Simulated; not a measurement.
# Hg2W2Br8, a composed functional: a self-consistent calculation at fixed positions

Program: an electronic-structure code (development build), plane waves with its own PAW datasets. The cell is a crystal's, with a point defect. It was generated, and needn't be a real material.

## Input

Lengths are in Å, energies in eV and positions fractional. Keys for the starting density, mixing and convergence are left out.

```yaml
crystal:
  lattice:
    - [-0.01468, 7.990824, -0.024697]
    - [7.442862, -4.009281, -0.20039]
    - [2.827622, 0.014499, -6.21707]
  atoms:
    - { symbol: Hg, position: [0.519191, 0.486617, 0.011395] }
    - { symbol: Hg, position: [0.996831, 0.494223, 0.506414] }
    - { symbol: W, position: [0.192803, 0.010557, 0.762537] }
    - { symbol: Br, position: [0.845422, 0.015109, 0.239281] }
    - { symbol: Br, position: [0.188641, 0.200155, 0.97812] }
    - { symbol: Br, position: [0.986902, 0.796983, 0.523921] }
    - { symbol: Br, position: [0.815733, 0.80526, 0.028925] }
    - { symbol: W, position: [0.01437, 0.186043, 0.473426] }
    - { symbol: Br, position: [0.490769, 0.225933, 0.53569] }
    - { symbol: Br, position: [0.265236, 0.780423, 0.959008] }
    - { symbol: Br, position: [0.511941, 0.784188, 0.451891] }
    - { symbol: Br, position: [0.755841, 0.220681, 0.026204] }
kpoints:
  mp_grid: { grid: [3, 3, 3], shift: [0.5, 0.5, 0.5] }
magnetization:
  spin_polarized: false
scf:
  occupations: { method: fermi_dirac }
  lower_state_search: "off"
hamiltonian:
  pseudopotentials: { kind: paw }
  xc: { exchange: { pbe: 0.31, slater: 0.69 }, correlation: pbesol }
basis:
  ecutwfc: 420
```

## Result

- Free energy: -69052.7595 eV per cell, -5754.3966 eV per atom (its zero depends on the PAW datasets)
- Energy extrapolated to zero smearing: -69052.5717 eV per cell
- Valence electrons: 124
- k-points at the start of the run: 14
- Spin: not polarised

Electrons near each atom are the smooth valence density's integral over a sphere (radii in Å: Hg 1.40, W 1.40, Br 1.40). The spheres may overlap, only waves up to 11 Å⁻¹ are summed, and the values aren't ionic charges.

| Atom | Electrons |
|---|---|
| Hg 1 | 18.48 |
| Hg 2 | 18.53 |
| W 3 | 12.61 |
| Br 4 | 6.45 |
| Br 5 | 6.10 |
| Br 6 | 6.03 |
| Br 7 | 6.09 |
| W 8 | 12.07 |
| Br 9 | 6.21 |
| Br 10 | 6.24 |
| Br 11 | 6.03 |
| Br 12 | 6.12 |

Long-wave Fourier components of the smooth valence density, as its integral over the cell times exp(-iG·r), in electrons:

| h k l | d, Å | Re | Im |
|---|---|---|---|
| 1 -1 0 | 6.876 | 14.1 | -3.33 |
| 1 0 0 | 6.840 | 17.9 | -4.61 |
| 0 1 0 | 6.680 | -3.72 | -9.02 |
| 0 0 1 | 6.134 | -4.77 | 4.38 |
| 0 1 1 | 6.028 | -1.27 | 10.3 |
| 1 0 1 | 5.202 | -17.1 | 3.75 |
| 1 -1 -1 | 5.181 | 8.89 | -7.39 |
| 1 -1 1 | 4.145 | 42.3 | -8.38 |
| 1 0 -1 | 4.119 | -47.7 | -0.31 |
| 1 -2 -1 | 4.070 | -40.4 | -4.89 |
| 1 1 1 | 4.064 | 40.0 | 2.94 |
| 2 -1 0 | 3.995 | -27.7 | 5.88 |
| 1 -2 0 | 3.900 | 4.72 | 4.16 |
| 1 1 0 | 3.880 | 8.59 | -12.5 |

This state isn't known to be the ground state.
